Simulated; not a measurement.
# LaRbO2, PBE: a self-consistent calculation at fixed positions

Program: an electronic-structure code (development build), plane waves with its own PAW datasets. The cell is strained, with displaced atoms. It was generated, and needn't be a real material.

## Input

Lengths are in Å, energies in eV and positions fractional. Keys for the starting density, mixing and convergence are left out.

```yaml
crystal:
  lattice:
    - [3.692784, -0.00654, 0.058928]
    - [-1.852056, 3.135594, 0.016078]
    - [0.106953, -1.996138, 6.600447]
  atoms:
    - { symbol: La, position: [0.540921, 0.01038, 0.493861] }
    - { symbol: Rb, position: [0.978152, 0.021903, 0.981509] }
    - { symbol: O, position: [0.272602, 0.44592, 0.658431] }
    - { symbol: O, position: [0.725346, 0.526049, 0.336029] }
kpoints:
  mp_grid: { grid: [6, 6, 3], shift: [0.5, 0.5, 0.5] }
magnetization:
  spin_polarized: false
scf:
  occupations: { method: fermi_dirac, width: 0.053 }
hamiltonian:
  pseudopotentials: { kind: paw }
  xc: pbe
basis:
  ecutwfc: 420
```

## Result

- Free energy: -10657.0098 eV per cell, -2664.2524 eV per atom (its zero depends on the PAW datasets)
- Energy extrapolated to zero smearing: -10657.0098 eV per cell
- Valence electrons: 32
- k-points at the start of the run: 54
- Spin: not polarised

Electrons near each atom are the smooth valence density's integral over a sphere (radii in Å: La 1.40, Rb 1.40, O 0.95). The spheres may overlap, only waves up to 11 Å⁻¹ are summed, and the values aren't ionic charges.

| Atom | Electrons |
|---|---|
| La 1 | 8.54 |
| Rb 2 | 7.49 |
| O 3 | 5.68 |
| O 4 | 5.70 |

Long-wave Fourier components of the smooth valence density, as the integral over the cell of the density times exp(-iG·r), in electrons:

| h k l | d, Å | Re | Im |
|---|---|---|---|
| 0 0 1 | 6.626 | -7.58 | 0.42 |
| 0 0 2 | 3.313 | 4.94 | 1.27 |
| 1 0 0 | 3.155 | -1.31 | 1.73 |
| 1 -1 0 | 3.140 | 3.62 | 1.75 |
| 0 1 -1 | 3.080 | 2.75 | -0.44 |
| 1 -1 1 | 3.045 | -1.06 | 1.56 |
| 0 1 0 | 3.011 | -0.62 | -1.64 |
| 1 0 -1 | 2.988 | 1.05 | -1.02 |
| 1 0 1 | 2.727 | 14.9 | 0.35 |
| 1 -1 -1 | 2.667 | 11.6 | -0.67 |
| 0 1 -2 | 2.616 | 11.8 | -1.39 |
| 1 -1 2 | 2.502 | 5.03 | 1.62 |
| 0 1 1 | 2.495 | 5.90 | 0.60 |
| 1 0 -2 | 2.432 | 7.70 | 0.40 |

This state isn't known to be the ground state.
